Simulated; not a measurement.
# BaMnC2O6, a composed functional: a self-consistent calculation at fixed positions

Program: an electronic-structure code (development build), plane waves with its own PAW datasets. The cell is a known structure type with other elements put in, at an estimated volume. It was generated, and needn't be a real material.

## Input

Lengths are in Å, energies in eV and positions fractional. Keys for the starting density, mixing and convergence are left out.

```yaml
crystal:
  lattice:
    - [5.04820082, 0.0, 0.0]
    - [-2.52410041, 4.37187012, 0.0]
    - [-2.52410041, 1.457287, 5.62476461]
  atoms:
    - { symbol: Ba, position: [0.0, 0.0, 0.0] }
    - { symbol: Mn, position: [0.5, 0.5, 0.5] }
    - { symbol: C, position: [0.242, 0.758, 0.726] }
    - { symbol: C, position: [0.758, 0.242, 0.274] }
    - { symbol: O, position: [0.441, 0.669, 0.726] }
    - { symbol: O, position: [0.331, 0.046, 0.726] }
    - { symbol: O, position: [0.954, 0.559, 0.726] }
    - { symbol: O, position: [0.669, 0.441, 0.274] }
    - { symbol: O, position: [0.046, 0.331, 0.274] }
    - { symbol: O, position: [0.559, 0.954, 0.274] }
kpoints:
  mp_grid: { grid: [4, 4, 3], shift: [0.0, 0.0, 0.5] }
magnetization:
  spin_polarized: false
scf:
  occupations: { method: fermi_dirac }
  lower_state_search: "off"
hamiltonian:
  pseudopotentials: { kind: paw }
  xc: { exchange: { rpw86: 0.64, pbe: 0.36 }, correlation: vwn5 }
basis:
  ecutwfc: 420
```

## Result

- Free energy: -13983.9041 eV per cell, -1398.3904 eV per atom (its zero depends on the PAW datasets)
- Energy extrapolated to zero smearing: -13983.7769 eV per cell
- Valence electrons: 69
- k-points at the start of the run: 17
- Spin: not polarised

Electrons near each atom are the smooth valence density's integral over a sphere (radii in Å: Ba 1.40, Mn 1.40, C 1.06, O 0.95). The spheres may overlap, only waves up to 11 Å⁻¹ are summed, and the values aren't ionic charges.

| Atom | Electrons |
|---|---|
| Ba 1 | 7.36 |
| Mn 2 | 14.42 |
| C 3 | 5.93 |
| C 4 | 5.93 |
| O 5 | 5.99 |
| O 6 | 5.99 |
| O 7 | 5.99 |
| O 8 | 5.99 |
| O 9 | 5.99 |
| O 10 | 5.99 |

Long-wave Fourier components of the smooth valence density, as the integral over the cell of the density times exp(-iG·r), in electrons:

| h k l | d, Å | Re | Im |
|---|---|---|---|
| 0 0 1 | 5.625 | -12.2 | 0.00 |
| 0 1 0 | 4.232 | -11.2 | 0.00 |
| 1 -1 -1 | 4.232 | -11.2 | 0.00 |
| 1 0 0 | 4.232 | -11.2 | 0.00 |
| 0 1 1 | 3.882 | 2.90 | 0.00 |
| 1 -1 0 | 3.882 | 2.90 | 0.00 |
| 1 0 -1 | 3.882 | 2.90 | 0.00 |
| 0 1 -1 | 3.036 | 27.1 | 0.00 |
| 1 0 1 | 3.036 | 27.1 | 0.00 |
| 1 -1 -2 | 3.036 | 27.1 | 0.00 |
| 0 0 2 | 2.812 | -15.4 | 0.00 |
| 0 1 2 | 2.671 | -0.05 | 0.00 |
| 1 -1 1 | 2.671 | -0.05 | 0.00 |
| 1 0 -2 | 2.671 | -0.05 | 0.00 |

This state isn't known to be the ground state. Spin polarisation was switched off, and a magnetic state may lie much lower.
